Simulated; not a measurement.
# Be8Fe4, PBE: a self-consistent calculation at fixed positions

Program: an electronic-structure code (development build), plane waves with its own PAW datasets. The cell is strained, with displaced atoms. It was generated, and needn't be a real material.

## Input

Lengths are in Å, energies in eV and positions fractional. Keys for the starting density, mixing and convergence are left out.

```yaml
crystal:
  lattice:
    - [4.21556, 0.105668, 0.085645]
    - [-2.016269, 3.527072, -0.059392]
    - [0.139347, -0.03113, 6.904082]
  atoms:
    - { symbol: Be, position: [0.841907, 0.671922, 0.267398] }
    - { symbol: Be, position: [0.213668, 0.846762, 0.743503] }
    - { symbol: Be, position: [0.34648, 0.158492, 0.248722] }
    - { symbol: Be, position: [0.175834, 0.35358, 0.749785] }
    - { symbol: Be, position: [0.81461, 0.164127, 0.231285] }
    - { symbol: Be, position: [0.637155, 0.805878, 0.759334] }
    - { symbol: Be, position: [0.980391, 0.995121, 0.007105] }
    - { symbol: Be, position: [0.99762, 0.052163, 0.497725] }
    - { symbol: Fe, position: [0.340118, 0.637578, 0.06475] }
    - { symbol: Fe, position: [0.618146, 0.313926, 0.57812] }
    - { symbol: Fe, position: [0.31191, 0.654341, 0.448222] }
    - { symbol: Fe, position: [0.631885, 0.32919, 0.941247] }
kpoints:
  mp_grid: { grid: [5, 5, 3], shift: [0.5, 0.5, 0.5] }
magnetization:
  spin_polarized: false
scf:
  occupations: { method: fermi_dirac }
  lower_state_search: "off"
hamiltonian:
  pseudopotentials: { kind: paw }
  xc: pbe
basis:
  ecutwfc: 420
```

## Result

- Free energy: -18665.1096 eV per cell, -1555.4258 eV per atom (its zero depends on the PAW datasets)
- Energy extrapolated to zero smearing: -18664.8931 eV per cell
- Valence electrons: 80
- k-points at the start of the run: 38
- Spin: not polarised

Electrons near each atom are the smooth valence density's integral over a sphere (radii in Å: Be 1.31, Fe 1.40). The spheres may overlap, only waves up to 11 Å⁻¹ are summed, and the values aren't ionic charges.

| Atom | Electrons |
|---|---|
| Be 1 | 2.53 |
| Be 2 | 2.69 |
| Be 3 | 2.60 |
| Be 4 | 2.74 |
| Be 5 | 2.65 |
| Be 6 | 2.69 |
| Be 7 | 2.54 |
| Be 8 | 2.54 |
| Fe 9 | 16.10 |
| Fe 10 | 16.08 |
| Fe 11 | 16.05 |
| Fe 12 | 16.11 |

Long-wave Fourier components of the smooth valence density, as its integral over the cell times exp(-iG·r), in electrons:

| h k l | d, Å | Re | Im |
|---|---|---|---|
| 0 0 1 | 6.899 | 0.37 | 1.67 |
| 1 0 0 | 3.711 | -27.4 | -4.63 |
| 0 1 0 | 3.576 | -23.5 | -2.84 |
| 1 -1 0 | 3.549 | -16.5 | -0.73 |
| 0 0 2 | 3.450 | 30.8 | -3.55 |
| 1 0 1 | 3.311 | -14.4 | -0.97 |
| 1 0 -1 | 3.227 | 11.4 | 5.96 |
| 1 -1 1 | 3.208 | 18.3 | 0.57 |
| 0 1 -1 | 3.189 | -16.0 | -1.61 |
| 0 1 1 | 3.161 | 12.4 | -0.26 |
| 1 -1 -1 | 3.106 | -12.5 | 0.31 |
| 1 0 2 | 2.566 | -15.6 | -0.69 |
| 1 -1 2 | 2.525 | -9.82 | 0.67 |
| 0 1 -2 | 2.496 | -13.1 | -1.22 |

This state isn't known to be the ground state.
